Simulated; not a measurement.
# YCl6LiCs2, a composed functional: a self-consistent calculation at fixed positions

Program: an electronic-structure code (development build), plane waves with its own PAW datasets. The cell is strained, with displaced atoms. It was generated, and needn't be a real material.

## Input

Lengths are in Å, energies in eV and positions fractional. Keys for the starting density, mixing and convergence are left out.

```yaml
crystal:
  lattice:
    - [0.024399, 5.257544, 5.220767]
    - [5.244599, 0.010811, 5.234354]
    - [5.193724, 5.220256, 0.061687]
  atoms:
    - { symbol: "Y", position: [0.019465, 0.995903, 0.977124] }
    - { symbol: Cl, position: [0.747487, 0.263285, 0.245614] }
    - { symbol: Cl, position: [0.25056, 0.752228, 0.254606] }
    - { symbol: Cl, position: [0.246802, 0.746595, 0.739594] }
    - { symbol: Cl, position: [0.755441, 0.243901, 0.746936] }
    - { symbol: Cl, position: [0.241185, 0.253737, 0.730319] }
    - { symbol: Cl, position: [0.753666, 0.746801, 0.243297] }
    - { symbol: Li, position: [0.515506, 0.511584, 0.488762] }
    - { symbol: Cs, position: [0.255223, 0.233162, 0.243821] }
    - { symbol: Cs, position: [0.754542, 0.728796, 0.777078] }
kpoints:
  mp_grid: { grid: [3, 3, 3], shift: [0.5, 0.0, 0.0] }
magnetization:
  spin_polarized: false
scf:
  occupations: { method: fermi_dirac }
  lower_state_search: "off"
hamiltonian:
  pseudopotentials: { kind: paw }
  xc: { exchange: { rpbe: 0.79, rpw86: 0.21 }, correlation: lyp }
basis:
  ecutwfc: 420
```

## Result

- Free energy: -21980.9081 eV per cell, -2198.0908 eV per atom (its zero depends on the PAW datasets)
- Energy extrapolated to zero smearing: -21980.9081 eV per cell
- Valence electrons: 74
- k-points at the start of the run: 14
- Spin: not polarised

Electrons near each atom are the smooth valence density's integral over a sphere (radii in Å: Y 1.40, Cl 1.28, Li 1.40, Cs 1.40). The spheres may overlap, only waves up to 11 Å⁻¹ are summed, and the values aren't ionic charges.

| Atom | Electrons |
|---|---|
| Y 1 | 8.86 |
| Cl 2 | 6.25 |
| Cl 3 | 6.27 |
| Cl 4 | 6.29 |
| Cl 5 | 6.28 |
| Cl 6 | 6.29 |
| Cl 7 | 6.28 |
| Li 8 | 2.58 |
| Cs 9 | 6.68 |
| Cs 10 | 6.69 |

Long-wave Fourier components of the smooth valence density, as its integral over the cell times exp(-iG·r), in electrons:

| h k l | d, Å | Re | Im |
|---|---|---|---|
| 1 1 1 | 6.056 | 4.42 | 0.63 |
| 0 1 0 | 6.039 | 5.42 | 0.38 |
| 1 0 0 | 6.018 | 6.77 | -0.73 |
| 0 0 1 | 5.961 | 6.41 | 0.83 |
| 1 0 1 | 5.233 | 9.72 | 3.39 |
| 0 1 1 | 5.207 | 9.63 | 1.55 |
| 1 1 0 | 5.196 | 9.69 | -2.63 |
| 1 2 1 | 3.705 | 7.65 | 0.43 |
| 2 1 1 | 3.704 | 7.71 | -1.25 |
| 1 -1 0 | 3.701 | 7.56 | -2.28 |
| 1 1 2 | 3.682 | 7.26 | 1.87 |
| 0 1 -1 | 3.670 | 7.38 | 0.37 |
| 1 0 -1 | 3.651 | 7.31 | -1.03 |
| 2 0 1 | 3.161 | 4.01 | -0.12 |

This state isn't known to be the ground state.
